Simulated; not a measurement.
# Cu4Tb3Ge4, PBE: a self-consistent calculation at fixed positions

Program: an electronic-structure code (development build), plane waves with its own PAW datasets. The cell is a known structure type with other elements put in, then strained and with its atoms displaced. It was generated, and needn't be a real material.

## Input

Lengths are in Å, energies in eV and positions fractional. Keys for the starting density, mixing and convergence are left out.

```yaml
crystal:
  lattice:
    - [-0.061701, 0.029459, 4.137751]
    - [-0.006076, -6.657394, -0.046996]
    - [6.808262, 3.320292, -2.14785]
  atoms:
    - { symbol: Cu, position: [0.321552, 0.158575, 0.656044] }
    - { symbol: Cu, position: [0.639758, 0.850911, 0.324392] }
    - { symbol: Cu, position: [0.401477, 0.546389, 0.686638] }
    - { symbol: Cu, position: [0.665198, 0.507094, 0.359919] }
    - { symbol: Tb, position: [0.089849, 0.154135, 0.263681] }
    - { symbol: Tb, position: [0.85726, 0.877366, 0.732473] }
    - { symbol: Ge, position: [0.496479, 0.779684, 0.958781] }
    - { symbol: Ge, position: [0.482225, 0.206654, 0.011] }
    - { symbol: Ge, position: [0.247336, 0.720193, 0.443996] }
    - { symbol: Ge, position: [0.77122, 0.289221, 0.577408] }
    - { symbol: Tb, position: [0.034809, 0.516561, 0.974994] }
kpoints:
  mp_grid: { grid: [5, 3, 3], shift: [0.0, 0.0, 0.5] }
magnetization:
  spin_polarized: false
scf:
  occupations: { method: fermi_dirac }
  lower_state_search: "off"
hamiltonian:
  pseudopotentials: { kind: paw }
  xc: pbe
basis:
  ecutwfc: 420
```

## Result

- Free energy: -73500.2348 eV per cell, -6681.8395 eV per atom (its zero depends on the PAW datasets)
- Energy extrapolated to zero smearing: -73499.0223 eV per cell
- Valence electrons: 189
- k-points at the start of the run: 23
- Spin: not polarised

Electrons near each atom are the smooth valence density's integral over a sphere (radii in Å: Cu 1.40, Tb 1.40, Ge 1.40). The spheres may overlap, only waves up to 11 Å⁻¹ are summed, and the values aren't ionic charges.

| Atom | Electrons |
|---|---|
| Cu 1 | 18.80 |
| Cu 2 | 18.67 |
| Cu 3 | 19.31 |
| Cu 4 | 18.87 |
| Tb 5 | 16.95 |
| Tb 6 | 17.06 |
| Ge 7 | 13.70 |
| Ge 8 | 13.12 |
| Ge 9 | 13.29 |
| Ge 10 | 13.28 |
| Tb 11 | 17.05 |

Long-wave Fourier components of the smooth valence density, as its integral over the cell times exp(-iG·r), in electrons:

| h k l | d, Å | Re | Im |
|---|---|---|---|
| 0 0 1 | 6.772 | -21.1 | 8.21 |
| 0 1 -1 | 5.979 | -1.71 | 3.73 |
| 0 1 0 | 5.969 | -9.40 | 5.29 |
| 1 0 -1 | 3.989 | -8.64 | -2.29 |
| 1 0 0 | 3.923 | -25.1 | 1.30 |
| 0 1 -2 | 3.740 | 15.5 | 7.04 |
| 0 1 1 | 3.733 | 4.31 | -3.43 |
| 1 -1 0 | 3.536 | 17.1 | 9.88 |
| 1 1 -1 | 3.491 | 4.07 | 7.05 |
| 0 0 2 | 3.386 | -8.38 | 7.48 |
| 0 2 -1 | 3.328 | -0.20 | -3.01 |
| 1 -1 -1 | 3.166 | -18.3 | 1.14 |
| 1 1 -2 | 3.137 | -19.9 | 10.6 |
| 1 -1 1 | 3.103 | -10.3 | 6.46 |

This state isn't known to be the ground state.
